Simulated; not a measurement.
# N6AuCs, a composed functional: a self-consistent calculation at fixed positions

Program: an electronic-structure code (development build), plane waves with its own PAW datasets. The cell is a known structure type with other elements put in, at an estimated volume. It was generated, and needn't be a real material.

## Input

Lengths are in Å, energies in eV and positions fractional. Keys for the starting density, mixing and convergence are left out.

```yaml
crystal:
  lattice:
    - [3.84151, 2.217901, 2.654599]
    - [-3.84151, 2.217901, 2.654599]
    - [0.0, -4.435792, 2.654599]
  atoms:
    - { symbol: "N", position: [0.1926, 0.9201, 0.2905] }
    - { symbol: "N", position: [0.2905, 0.1926, 0.9201] }
    - { symbol: "N", position: [0.9201, 0.2905, 0.1926] }
    - { symbol: "N", position: [0.8074, 0.0799, 0.7095] }
    - { symbol: "N", position: [0.7095, 0.8074, 0.0799] }
    - { symbol: "N", position: [0.0799, 0.7095, 0.8074] }
    - { symbol: Au, position: [0.0, 0.0, 0.0] }
    - { symbol: Cs, position: [0.5, 0.5, 0.5] }
kpoints:
  mp_grid: { grid: [4, 4, 4], shift: [0.0, 0.0, 0.0] }
magnetization:
  spin_polarized: false
scf:
  occupations: { method: fermi_dirac }
  lower_state_search: "off"
hamiltonian:
  pseudopotentials: { kind: paw }
  xc: { exchange: r2scan, correlation: pbe }
basis:
  ecutwfc: 500
```

## Result

- Free energy: -21125.2302 eV per cell, -2640.6538 eV per atom (its zero depends on the PAW datasets)
- Energy extrapolated to zero smearing: -21125.1084 eV per cell
- Valence electrons: 58
- k-points at the start of the run: 14
- Spin: not polarised

Electrons near each atom are the smooth valence density's integral over a sphere (radii in Å: N 1.02, Au 1.40, Cs 1.40). The spheres may overlap, only waves up to 11 Å⁻¹ are summed, and the values aren't ionic charges.

| Atom | Electrons |
|---|---|
| N 1 | 4.59 |
| N 2 | 4.59 |
| N 3 | 4.59 |
| N 4 | 4.59 |
| N 5 | 4.59 |
| N 6 | 4.59 |
| Au 7 | 20.27 |
| Cs 8 | 6.71 |

Long-wave Fourier components of the smooth valence density, as its integral over the cell times exp(-iG·r), in electrons:

| h k l | d, Å | Re | Im |
|---|---|---|---|
| 0 0 1 | 5.106 | 17.9 | 0.00 |
| 0 1 0 | 5.106 | 17.9 | 0.00 |
| 1 0 0 | 5.106 | 17.9 | 0.00 |
| 0 1 -1 | 3.841 | 17.8 | 0.00 |
| 1 0 -1 | 3.841 | 17.8 | 0.00 |
| 1 -1 0 | 3.841 | 17.8 | 0.00 |
| 0 1 1 | 3.417 | 16.4 | 0.00 |
| 1 0 1 | 3.417 | 16.4 | 0.00 |
| 1 1 0 | 3.417 | 16.4 | 0.00 |
| 1 1 -1 | 3.070 | 11.9 | 0.00 |
| 1 -1 1 | 3.070 | 11.9 | 0.00 |
| 1 -1 -1 | 3.070 | 11.9 | 0.00 |
| 1 1 1 | 2.655 | -6.46 | 0.00 |
| 0 0 2 | 2.553 | 5.69 | 0.00 |

This state isn't known to be the ground state.
